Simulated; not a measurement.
# Bi2Eu, PBE: a self-consistent calculation at fixed positions

Program: an electronic-structure code (development build), plane waves with its own PAW datasets. The system is an isolated atom, molecule or cluster in a periodic box.

## Input

Lengths are in Å, energies in eV and positions fractional. Keys for the starting density, mixing and convergence are left out.

```yaml
crystal:
  lattice:
    - [13.177044, 0.0, 0.0]
    - [0.0, 13.177044, 0.0]
    - [0.0, 0.0, 13.177044]
  atoms:
    - { symbol: Bi, position: [0.314392929, 0.347084543, 0.5] }
    - { symbol: Bi, position: [0.725232195, 0.584282723, 0.5] }
    - { symbol: Eu, position: [0.5, 0.5, 0.5], spin: 7 }
kpoints:
  mp_grid: { grid: [1, 1, 1], shift: [0.0, 0.0, 0.0] }
magnetization:
  spin_polarized: true
scf:
  occupations: { method: fermi_dirac }
hamiltonian:
  pseudopotentials: { kind: paw }
  xc: pbe
total_charge: 1
basis:
  ecutwfc: 420
```

## Result

- Free energy: -33551.3351 eV per cell, -11183.7784 eV per atom (its zero depends on the PAW datasets)
- Energy extrapolated to zero smearing: -33551.3046 eV per cell
- Valence electrons: 46
- k-points at the start of the run: 1
- Spin: collinear
- Total spin moment of the cell: about 11.9 μB

Electrons near each atom are the smooth valence density's integral over a sphere (radii in Å: Bi 1.40, Eu 1.40). The spheres may overlap, only waves up to 11 Å⁻¹ are summed, and the values aren't ionic charges. The spin moments are the program's own, from other spheres that don't overlap.

| Atom | Electrons | Spin moment, μB |
|---|---|---|
| Bi 1 | 12.71 | 1.02 |
| Bi 2 | 12.71 | 1.02 |
| Eu 3 | 14.77 | 7.03 |

Long-wave Fourier components of the smooth valence density, as its integral over the cell times exp(-iG·r), in electrons:

| h k l | d, Å | Re | Im |
|---|---|---|---|
| 0 0 1 | 13.177 | -44.4 | 0.00 |
| 0 1 0 | 13.177 | -36.3 | -4.55 |
| 1 0 0 | 13.177 | -23.6 | 1.02 |
| 0 1 1 | 9.318 | 35.1 | 4.38 |
| 0 1 -1 | 9.318 | 35.1 | 4.38 |
| 1 0 1 | 9.318 | 22.9 | -0.98 |
| 1 0 -1 | 9.318 | 22.9 | -0.98 |
| 1 1 0 | 9.318 | 2.99 | -1.08 |
| 1 -1 0 | 9.318 | 37.5 | -7.92 |
| 1 1 1 | 7.608 | -3.02 | 1.05 |
| 1 1 -1 | 7.608 | -3.02 | 1.05 |
| 1 -1 1 | 7.608 | -36.3 | 7.62 |
| 1 -1 -1 | 7.608 | -36.3 | 7.62 |
| 0 0 2 | 6.588 | 40.1 | 0.00 |

This state isn't known to be the ground state.
